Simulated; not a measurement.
# VF3SnCl, RPBE: a self-consistent calculation at fixed positions

Program: an electronic-structure code (development build), plane waves with its own PAW datasets. The cell is a crystal's, with a point defect. It was generated, and needn't be a real material.

## Input

Lengths are in Å, energies in eV and positions fractional. Keys for the starting density, mixing and convergence are left out.

```yaml
crystal:
  lattice:
    - [4.449791, 0.04726, 0.045285]
    - [0.04726, 4.530426, -0.05652]
    - [0.045285, -0.05652, 4.287693]
  atoms:
    - { symbol: V, position: [0.500636, 0.500309, 0.4964] }
    - { symbol: F, position: [0.499585, 0.507889, 0.009425] }
    - { symbol: F, position: [0.998139, 0.507166, 0.497909] }
    - { symbol: F, position: [0.497336, 0.006771, 0.500992] }
    - { symbol: Sn, position: [0.990041, 0.990434, 0.007456] }
    - { symbol: Cl, position: [0.052696, 0.874823, 0.501022] }
kpoints:
  mp_grid: { grid: [4, 4, 4], shift: [0.0, 0.5, 0.5] }
magnetization:
  spin_polarized: false
scf:
  occupations: { method: fermi_dirac }
  lower_state_search: "off"
hamiltonian:
  pseudopotentials: { kind: paw }
  xc: rpbe
basis:
  ecutwfc: 420
```

## Result

- Free energy: -12456.1896 eV per cell, -2076.0316 eV per atom (its zero depends on the PAW datasets)
- Energy extrapolated to zero smearing: -12456.0386 eV per cell
- Valence electrons: 55
- k-points at the start of the run: 32
- Spin: not polarised

Electrons near each atom are the smooth valence density's integral over a sphere (radii in Å: V 1.40, F 0.96, Sn 1.40, Cl 1.28). The spheres may overlap, only waves up to 11 Å⁻¹ are summed, and the values aren't ionic charges.

| Atom | Electrons |
|---|---|
| V 1 | 11.83 |
| F 2 | 6.69 |
| F 3 | 6.85 |
| F 4 | 6.73 |
| Sn 5 | 12.44 |
| Cl 6 | 7.15 |

Long-wave Fourier components of the smooth valence density, as its integral over the cell times exp(-iG·r), in electrons:

| h k l | d, Å | Re | Im |
|---|---|---|---|
| 0 1 0 | 4.529 | -2.28 | 4.49 |
| 1 0 0 | 4.448 | -1.26 | -0.95 |
| 0 0 1 | 4.286 | -10.9 | -1.10 |
| 1 1 0 | 3.208 | 15.1 | 2.65 |
| 0 1 -1 | 3.154 | 8.59 | -2.15 |
| 1 -1 0 | 3.140 | 13.1 | -3.51 |
| 1 0 1 | 3.119 | 7.91 | 1.78 |
| 0 1 1 | 3.073 | 8.48 | -1.55 |
| 1 0 -1 | 3.054 | 7.74 | 1.63 |
| 1 -1 1 | 2.574 | 13.3 | 2.54 |
| 1 1 -1 | 2.572 | 12.0 | -0.02 |
| 1 1 1 | 2.564 | 12.0 | -1.52 |
| 1 -1 -1 | 2.494 | 13.0 | 3.87 |
| 0 2 0 | 2.264 | 26.2 | 1.61 |

This state isn't known to be the ground state.
